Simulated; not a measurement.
# Si6Cm3, PBE: a self-consistent calculation at fixed positions

Program: an electronic-structure code (development build), plane waves with its own PAW datasets. The cell is a known structure type with other elements put in, at an estimated volume. It was generated, and needn't be a real material.

## Input

Lengths are in Å, energies in eV and positions fractional. Keys for the starting density, mixing and convergence are left out.

```yaml
crystal:
  lattice:
    - [2.54528295, 4.40855783, 0.0]
    - [-2.54528295, 4.40855783, 0.0]
    - [0.0, 0.0, 6.99047517]
  atoms:
    - { symbol: Si, position: [0.16667, 0.16663, 0.5] }
    - { symbol: Si, position: [0.83337, 0.3333, 0.83333] }
    - { symbol: Si, position: [0.6667, 0.16667, 0.16667] }
    - { symbol: Si, position: [0.83333, 0.83337, 0.5] }
    - { symbol: Si, position: [0.16663, 0.6667, 0.83333] }
    - { symbol: Si, position: [0.3333, 0.83333, 0.16667] }
    - { symbol: Cm, position: [0.5, 0.5, 0.5] }
    - { symbol: Cm, position: [0.5, 0.0, 0.83333] }
    - { symbol: Cm, position: [0.0, 0.5, 0.16667] }
kpoints:
  mp_grid: { grid: [4, 4, 3], shift: [0.0, 0.0, 0.0] }
magnetization:
  spin_polarized: true
scf:
  occupations: { method: methfessel_paxton, width: 0.0837 }
hamiltonian:
  pseudopotentials: { kind: paw }
  xc: pbe
basis:
  ecutwfc: 420
```

## Result

- Free energy: -52397.2139 eV per cell, -5821.9127 eV per atom (its zero depends on the PAW datasets)
- Energy extrapolated to zero smearing: -52397.2152 eV per cell
- Valence electrons: 78
- k-points at the start of the run: 26 (the crystal's symmetry wasn't imposed)
- Spin: collinear
- Total spin moment of the cell: about -7.3 μB

Electrons near each atom are the smooth valence density's integral over a sphere (radii in Å: Si 1.40, Cm 1.40). The spheres may overlap, only waves up to 11 Å⁻¹ are summed, and the values aren't ionic charges. The spin moments are the program's own, from other spheres that don't overlap.

| Atom | Electrons | Spin moment, μB |
|---|---|---|
| Si 1 | 3.40 | -0.05 |
| Si 2 | 3.40 | -0.05 |
| Si 3 | 3.40 | 0.01 |
| Si 4 | 3.40 | -0.05 |
| Si 5 | 3.40 | -0.05 |
| Si 6 | 3.40 | 0.01 |
| Cm 7 | 15.73 | -6.44 |
| Cm 8 | 15.73 | -6.44 |
| Cm 9 | 15.73 | 6.38 |

Long-wave Fourier components of the smooth valence density, as its integral over the cell times exp(-iG·r), in electrons:

| h k l | d, Å | Re | Im |
|---|---|---|---|
| 0 1 0 | 4.409 | -10.8 | 0.00 |
| 1 0 0 | 4.409 | -10.8 | 0.00 |
| 1 1 0 | 4.409 | -10.8 | 0.00 |
| 0 1 1 | 3.729 | 9.90 | 17.1 |
| 0 1 -1 | 3.729 | 9.90 | -17.1 |
| 1 0 1 | 3.729 | 9.90 | -17.1 |
| 1 0 -1 | 3.729 | 9.90 | 17.1 |
| 1 1 1 | 3.729 | -19.8 | 0.00 |
| 1 1 -1 | 3.729 | -19.8 | 0.00 |
| 0 1 2 | 2.739 | -7.78 | 13.5 |
| 0 1 -2 | 2.739 | -7.78 | -13.5 |
| 1 0 2 | 2.739 | -7.79 | -13.5 |
| 1 0 -2 | 2.739 | -7.79 | 13.5 |
| 1 1 2 | 2.739 | 15.5 | -0.01 |

This state isn't known to be the ground state. An open f shell has many self-consistent states, and a run often ends in a higher one.
